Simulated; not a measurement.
# S2ErRb, r2SCAN with spin-orbit coupling: a self-consistent calculation at fixed positions

Program: an electronic-structure code (development build), plane waves with its own PAW datasets. The cell is a known structure type with other elements put in, then strained and with its atoms displaced. It was generated, and needn't be a real material.

## Input

Lengths are in Å, energies in eV and positions fractional. Keys for the starting density, mixing and convergence are left out.

```yaml
crystal:
  lattice:
    - [4.147548, -0.035532, -0.074595]
    - [-2.104546, 3.527781, 0.030503]
    - [-0.120604, -2.354849, 7.479806]
  atoms:
    - { symbol: S, position: [0.201997, 0.448217, 0.684283] }
    - { symbol: S, position: [0.78967, 0.560036, 0.311658] }
    - { symbol: Er, position: [0.511637, 0.00119, 0.505727], spin: 3, spin_axis: [-0.01538, -0.30026, 0.95373] }
    - { symbol: Rb, position: [0.005445, 0.971507, 7.1e-05] }
kpoints:
  mp_grid: { grid: [5, 5, 3], shift: [0.0, 0.5, 0.5] }
magnetization:
  noncollinear: true
  spin_orbit: true
scf:
  occupations: { method: cold, width: 0.2253 }
hamiltonian:
  pseudopotentials: { kind: paw_fr }
  xc: r2scan
basis:
  ecutwfc: 500
```

## Result

- Free energy: -17170.9573 eV per cell, -4292.7393 eV per atom (its zero depends on the PAW datasets)
- Energy extrapolated to zero smearing: -17170.9573 eV per cell
- Valence electrons: 43
- k-points at the start of the run: 75
- Spin: spinor wavefunctions
- Total spin moment of the cell: about (-0.1, -0.9, 2.8) μB

Electrons near each atom are the smooth valence density's integral over a sphere (radii in Å: S 1.32, Er 1.40, Rb 1.40). The spheres may overlap, only waves up to 11 Å⁻¹ are summed, and the values aren't ionic charges. The spin moments are the program's own, under a smooth weight round each atom that overlaps its neighbours', so an atom can show some of a neighbour's spin and they needn't add up to the total.

| Atom | Electrons | Spin moment (x, y, z), μB |
|---|---|---|
| S 1 | 5.45 | 0.00, 0.00, 0.01 |
| S 2 | 5.40 | 0.00, 0.00, 0.01 |
| Er 3 | 19.76 | -0.04, -0.85, 2.70 |
| Rb 4 | 7.49 | 0.00, 0.00, 0.00 |

Long-wave Fourier components of the smooth valence density, as its integral over the cell times exp(-iG·r), in electrons:

| h k l | d, Å | Re | Im |
|---|---|---|---|
| 0 0 1 | 7.471 | -16.6 | 0.64 |
| 0 0 2 | 3.736 | 16.3 | -1.30 |
| 1 -1 0 | 3.568 | -10.3 | 0.00 |
| 1 0 0 | 3.481 | -8.73 | 1.02 |
| 0 1 -1 | 3.470 | -10.4 | 0.43 |
| 1 0 -1 | 3.411 | 13.7 | -0.84 |
| 1 -1 1 | 3.395 | 13.9 | -3.01 |
| 0 1 0 | 3.345 | 14.0 | 0.89 |
| 1 -1 -1 | 3.069 | 23.8 | -1.14 |
| 0 1 -2 | 2.980 | 23.2 | 1.41 |
| 1 0 1 | 2.950 | 22.3 | -1.51 |
| 1 0 -2 | 2.826 | -7.55 | -0.10 |
| 1 -1 2 | 2.765 | -6.77 | 1.32 |
| 0 1 1 | 2.758 | -6.79 | 1.21 |

This state isn't known to be the ground state. An open f shell has many self-consistent states, and a run often ends in a higher one.
